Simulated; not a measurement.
# NiN3Ca2, a composed functional: a self-consistent calculation at fixed positions

Program: an electronic-structure code (development build), plane waves with its own PAW datasets. The cell is a known structure type with other elements put in, then strained and with its atoms displaced. It was generated, and needn't be a real material.

## Input

Lengths are in Å, energies in eV and positions fractional. Keys for the starting density, mixing and convergence are left out.

```yaml
crystal:
  lattice:
    - [2.420466, 2.324489, 0.009019]
    - [2.413608, -2.317215, -0.005725]
    - [1.528111, -0.032412, -11.159264]
  atoms:
    - { symbol: Ni, position: [0.700629, 0.683957, 0.49219], spin: 2.0 }
    - { symbol: "N", position: [0.188831, 0.186169, 0.501367] }
    - { symbol: "N", position: [0.843093, 0.860385, 0.322057] }
    - { symbol: Ca, position: [0.309768, 0.318634, 0.274836] }
    - { symbol: Ca, position: [0.181352, 0.196268, 0.71676] }
    - { symbol: "N", position: [0.721807, 0.70646, 0.657899] }
kpoints:
  mp_grid: { grid: [5, 5, 2], shift: [0, 0, 0] }
magnetization:
  spin_polarized: true
scf:
  occupations: { method: methfessel_paxton, width: 0.1802 }
hamiltonian:
  pseudopotentials: { kind: paw }
  xc:
    exchange: pbe
    correlation: pbe
    exx: { coeff: 0.158, omega: 0.179 }
basis:
  ecutwfc: 420
```

## Result

- Free energy: -10621.8877 eV per cell, -1770.3146 eV per atom (its zero depends on the PAW datasets)
- Energy extrapolated to zero smearing: -10621.8888 eV per cell
- Valence electrons: 53
- k-points at the start of the run: 26
- Spin: collinear
- Total spin moment of the cell: about -1.0 μB

Electrons near each atom are the smooth valence density's integral over a sphere (radii in Å: Ni 1.38, N 1.02, Ca 1.40). The spheres may overlap, only waves up to 11 Å⁻¹ are summed, and the values aren't ionic charges. The spin moments are the program's own, from other spheres that don't overlap.

| Atom | Electrons | Spin moment, μB |
|---|---|---|
| Ni 1 | 17.57 | 1.13 |
| N 2 | 4.45 | -0.91 |
| N 3 | 4.71 | -0.51 |
| Ca 4 | 8.66 | -0.01 |
| Ca 5 | 8.61 | -0.01 |
| N 6 | 4.71 | -0.52 |

Long-wave Fourier components of the smooth valence density, as its integral over the cell times exp(-iG·r), in electrons:

| h k l | d, Å | Re | Im |
|---|---|---|---|
| 0 0 1 | 11.160 | -30.8 | -1.23 |
| 0 0 2 | 5.580 | 0.80 | 0.11 |
| 0 0 3 | 3.720 | -3.20 | 0.07 |
| 1 0 0 | 3.340 | -1.17 | 5.65 |
| 0 1 0 | 3.327 | -3.37 | 4.75 |
| 1 0 1 | 3.281 | 2.41 | -8.78 |
| 0 1 1 | 3.278 | 4.09 | -8.84 |
| 1 0 -1 | 3.123 | 1.98 | -13.3 |
| 0 1 -1 | 3.106 | 3.32 | -12.0 |
| 0 1 2 | 2.990 | -5.45 | 16.3 |
| 1 0 2 | 2.986 | -4.90 | 16.0 |
| 0 0 4 | 2.790 | 20.9 | 2.51 |
| 1 0 -2 | 2.759 | -2.93 | 15.4 |
| 0 1 -2 | 2.741 | -3.55 | 14.7 |

This state isn't known to be the ground state.
